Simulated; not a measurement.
# K8Zn3HgBr16, r2SCAN: a self-consistent calculation at fixed positions

Program: an electronic-structure code (development build), plane waves with its own PAW datasets. The cell is a crystal's, with a point defect. It was generated, and needn't be a real material.

## Input

Lengths are in Å, energies in eV and positions fractional. Keys for the starting density, mixing and convergence are left out.

```yaml
crystal:
  lattice:
    - [9.954585, -0.000326, -8.447258]
    - [-0.001897, 7.310313, -0.001957]
    - [4.251312, -0.003362, 8.443628]
  atoms:
    - { symbol: K, position: [0.11174, 0.238697, 0.692935] }
    - { symbol: K, position: [0.590119, 0.252923, 0.17037] }
    - { symbol: K, position: [0.385807, 0.771361, 0.815157] }
    - { symbol: K, position: [0.900041, 0.745315, 0.336159] }
    - { symbol: K, position: [0.353169, 0.247728, 0.396689] }
    - { symbol: K, position: [0.843395, 0.263343, 0.865296] }
    - { symbol: K, position: [0.158687, 0.740945, 0.132229] }
    - { symbol: K, position: [0.685065, 0.738728, 0.636293] }
    - { symbol: Zn, position: [0.023837, 0.23464, 0.246976] }
    - { symbol: Zn, position: [0.545462, 0.266965, 0.753555] }
    - { symbol: Hg, position: [0.465005, 0.733705, 0.264474] }
    - { symbol: Zn, position: [0.973954, 0.744804, 0.714931] }
    - { symbol: Br, position: [0.088823, 0.231057, 0.014248] }
    - { symbol: Br, position: [0.585448, 0.264026, 0.527978] }
    - { symbol: Br, position: [0.411126, 0.789226, 0.484241] }
    - { symbol: Br, position: [0.904986, 0.758475, 0.971285] }
    - { symbol: Br, position: [0.350892, 0.262982, 0.727996] }
    - { symbol: Br, position: [0.854598, 0.258853, 0.216661] }
    - { symbol: Br, position: [0.142766, 0.749449, 0.751221] }
    - { symbol: Br, position: [0.621037, 0.788142, 0.280219] }
    - { symbol: Br, position: [0.126582, 0.010765, 0.381659] }
    - { symbol: Br, position: [0.624541, 0.978037, 0.884688] }
    - { symbol: Br, position: [0.386017, 0.492433, 0.089557] }
    - { symbol: Br, position: [0.889347, 0.48697, 0.620691] }
    - { symbol: Br, position: [0.135553, 0.495183, 0.387529] }
    - { symbol: Br, position: [0.644768, 0.516418, 0.89826] }
    - { symbol: Br, position: [0.387409, 0.023597, 0.128237] }
    - { symbol: Br, position: [0.876086, 0.006487, 0.621376] }
kpoints:
  mp_grid: { grid: [2, 3, 2], shift: [0.0, 0.5, 0.5] }
magnetization:
  spin_polarized: false
scf:
  occupations: { method: methfessel_paxton, width: 0.0455 }
  lower_state_search: "off"
hamiltonian:
  pseudopotentials: { kind: paw }
  xc: r2scan
total_charge: 1
basis:
  ecutwfc: 500
```

## Result

- Free energy: -80870.9400 eV per cell, -2888.2479 eV per atom (its zero depends on the PAW datasets)
- Energy extrapolated to zero smearing: -80870.9396 eV per cell
- Valence electrons: 239
- k-points at the start of the run: 6
- Spin: not polarised

Electrons near each atom are the smooth valence density's integral over a sphere (radii in Å: K 1.40, Zn 1.40, Hg 1.40, Br 1.40). The spheres may overlap, only waves up to 11 Å⁻¹ are summed, and the values aren't ionic charges.

| Atom | Electrons |
|---|---|
| K 1 | 7.81 |
| K 2 | 7.82 |
| K 3 | 7.81 |
| K 4 | 7.79 |
| K 5 | 7.84 |
| K 6 | 7.85 |
| K 7 | 7.82 |
| K 8 | 7.83 |
| Zn 9 | 11.49 |
| Zn 10 | 11.24 |
| Hg 11 | 19.23 |
| Zn 12 | 11.64 |
| Br 13 | 6.10 |
| Br 14 | 6.16 |
| Br 15 | 6.21 |
| Br 16 | 6.04 |
| Br 17 | 6.12 |
| Br 18 | 6.23 |
| Br 19 | 6.26 |
| Br 20 | 6.76 |
| Br 21 | 6.16 |
| Br 22 | 6.10 |
| Br 23 | 6.15 |
| Br 24 | 6.21 |
| Br 25 | 6.10 |
| Br 26 | 6.11 |
| Br 27 | 6.13 |
| Br 28 | 6.17 |

Long-wave Fourier components of the smooth valence density, as its integral over the cell times exp(-iG·r), in electrons:

| h k l | d, Å | Re | Im |
|---|---|---|---|
| 1 0 0 | 12.690 | -7.13 | -1.53 |
| 0 0 1 | 9.189 | -4.26 | -3.58 |
| 1 0 -1 | 8.445 | 14.8 | -8.01 |
| 0 1 0 | 7.310 | -0.08 | 5.63 |
| 1 0 1 | 6.729 | -21.2 | 12.5 |
| 2 0 0 | 6.345 | 46.5 | 4.16 |
| 1 -1 0 | 6.335 | -0.06 | 3.67 |
| 1 1 0 | 6.334 | 2.41 | -7.67 |
| 2 0 -1 | 5.911 | -6.55 | 10.7 |
| 0 1 -1 | 5.723 | -7.08 | -3.01 |
| 0 1 1 | 5.719 | 4.86 | -7.20 |
| 1 1 -1 | 5.529 | 44.5 | 0.68 |
| 1 -1 -1 | 5.526 | -44.9 | 1.05 |
| 1 -1 1 | 4.953 | 18.9 | 4.43 |

This state isn't known to be the ground state.
